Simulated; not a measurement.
# SrNiO2, PBEsol: a self-consistent calculation at fixed positions

Program: an electronic-structure code (development build), plane waves with its own PAW datasets. The cell is a known structure type with other elements put in, then strained and with its atoms displaced. It was generated, and needn't be a real material.

## Input

Lengths are in Å, energies in eV and positions fractional. Keys for the starting density, mixing and convergence are left out.

```yaml
crystal:
  lattice:
    - [4.131518, 0.089813, -0.119946]
    - [0.089813, 4.078802, 0.03711]
    - [-0.104431, 0.03231, 3.535073]
  atoms:
    - { symbol: Sr, position: [0.545234, 0.467649, 0.494561] }
    - { symbol: Ni, position: [0.038745, 0.977992, 0.959792] }
    - { symbol: O, position: [0.484387, 0.004638, 0.961752] }
    - { symbol: O, position: [0.955058, 0.5425, 0.961774] }
kpoints:
  mp_grid: { grid: [5, 5, 5], shift: [0.0, 0.5, 0.5] }
magnetization:
  spin_polarized: false
scf:
  occupations: { method: fermi_dirac }
  lower_state_search: "off"
hamiltonian:
  pseudopotentials: { kind: paw }
  xc: pbesol
basis:
  ecutwfc: 420
```

## Result

- Free energy: -10420.0472 eV per cell, -2605.0118 eV per atom (its zero depends on the PAW datasets)
- Energy extrapolated to zero smearing: -10419.9885 eV per cell
- Valence electrons: 40
- k-points at the start of the run: 63
- Spin: not polarised

Electrons near each atom are the smooth valence density's integral over a sphere (radii in Å: Sr 1.40, Ni 1.38, O 0.95). The spheres may overlap, only waves up to 11 Å⁻¹ are summed, and the values aren't ionic charges.

| Atom | Electrons |
|---|---|
| Sr 1 | 8.09 |
| Ni 2 | 17.88 |
| O 3 | 5.57 |
| O 4 | 5.59 |

Long-wave Fourier components of the smooth valence density, as its integral over the cell times exp(-iG·r), in electrons:

| h k l | d, Å | Re | Im |
|---|---|---|---|
| 1 0 0 | 4.123 | 8.48 | -0.95 |
| 0 1 0 | 4.075 | 9.04 | 2.05 |
| 0 0 1 | 3.530 | 17.9 | 5.75 |
| 1 1 0 | 2.965 | 9.06 | -2.17 |
| 1 -1 0 | 2.836 | 8.11 | -9.81 |
| 1 0 -1 | 2.764 | 15.4 | -6.69 |
| 0 1 1 | 2.695 | 15.6 | 6.79 |
| 0 1 -1 | 2.642 | 16.7 | 0.11 |
| 1 0 1 | 2.606 | 15.9 | -0.16 |
| 1 1 -1 | 2.302 | 0.81 | -2.33 |
| 1 -1 -1 | 2.272 | -0.20 | -5.99 |
| 1 1 1 | 2.240 | 1.73 | -0.13 |
| 1 -1 1 | 2.154 | 3.16 | -3.77 |
| 2 0 0 | 2.062 | 17.4 | -4.12 |

This state isn't known to be the ground state.
